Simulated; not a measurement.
# Pb2Si2Tm2, PBE: a self-consistent calculation at fixed positions

Program: an electronic-structure code (development build), plane waves with its own PAW datasets. The cell is a known structure type with other elements put in, at an estimated volume. It was generated, and needn't be a real material.

## Input

Lengths are in Å, energies in eV and positions fractional. Keys for the starting density, mixing and convergence are left out.

```yaml
crystal:
  lattice:
    - [4.351426, 0.0, 0.0]
    - [0.0, 4.351426, 0.0]
    - [0.0, 0.0, 8.189851]
  atoms:
    - { symbol: Pb, position: [0.75, 0.25, 0.0] }
    - { symbol: Pb, position: [0.25, 0.75, 0.0] }
    - { symbol: Si, position: [0.25, 0.25, 0.2324] }
    - { symbol: Si, position: [0.75, 0.75, 0.7676] }
    - { symbol: Tm, position: [0.25, 0.25, 0.6519] }
    - { symbol: Tm, position: [0.75, 0.75, 0.3481] }
kpoints:
  mp_grid: { grid: [4, 4, 3], shift: [0.5, 0.5, 0.0] }
magnetization:
  spin_polarized: false
scf:
  occupations: { method: gaussian, width: 0.0324 }
  lower_state_search: "off"
hamiltonian:
  pseudopotentials: { kind: paw }
  xc: pbe
basis:
  ecutwfc: 420
```

## Result

- Free energy: -50906.2251 eV per cell, -8484.3708 eV per atom (its zero depends on the PAW datasets)
- Energy extrapolated to zero smearing: -50906.2144 eV per cell
- Valence electrons: 82
- k-points at the start of the run: 6
- Spin: not polarised

Electrons near each atom are the smooth valence density's integral over a sphere (radii in Å: Pb 1.40, Si 1.40, Tm 1.40). The spheres may overlap, only waves up to 11 Å⁻¹ are summed, and the values aren't ionic charges.

| Atom | Electrons |
|---|---|
| Pb 1 | 12.20 |
| Pb 2 | 12.20 |
| Si 3 | 3.16 |
| Si 4 | 3.16 |
| Tm 5 | 20.79 |
| Tm 6 | 20.79 |

Long-wave Fourier components of the smooth valence density, as its integral over the cell times exp(-iG·r), in electrons:

| h k l | d, Å | Re | Im |
|---|---|---|---|
| 0 0 1 | 8.190 | 1.17 | 0.00 |
| 0 0 2 | 4.095 | 3.20 | 0.00 |
| 0 1 1 | 3.843 | 25.3 | 0.00 |
| 0 1 -1 | 3.843 | -25.3 | 0.00 |
| 1 0 1 | 3.843 | 25.3 | 0.00 |
| 1 0 -1 | 3.843 | -25.3 | 0.00 |
| 1 1 0 | 3.077 | -18.8 | 0.00 |
| 1 -1 0 | 3.077 | 18.8 | 0.00 |
| 0 1 2 | 2.982 | -30.1 | 0.00 |
| 0 1 -2 | 2.982 | 30.1 | 0.00 |
| 1 0 2 | 2.982 | -30.1 | 0.00 |
| 1 0 -2 | 2.982 | 30.1 | 0.00 |
| 1 1 1 | 2.880 | 32.0 | 0.00 |
| 1 1 -1 | 2.880 | 32.0 | 0.00 |

This state isn't known to be the ground state.
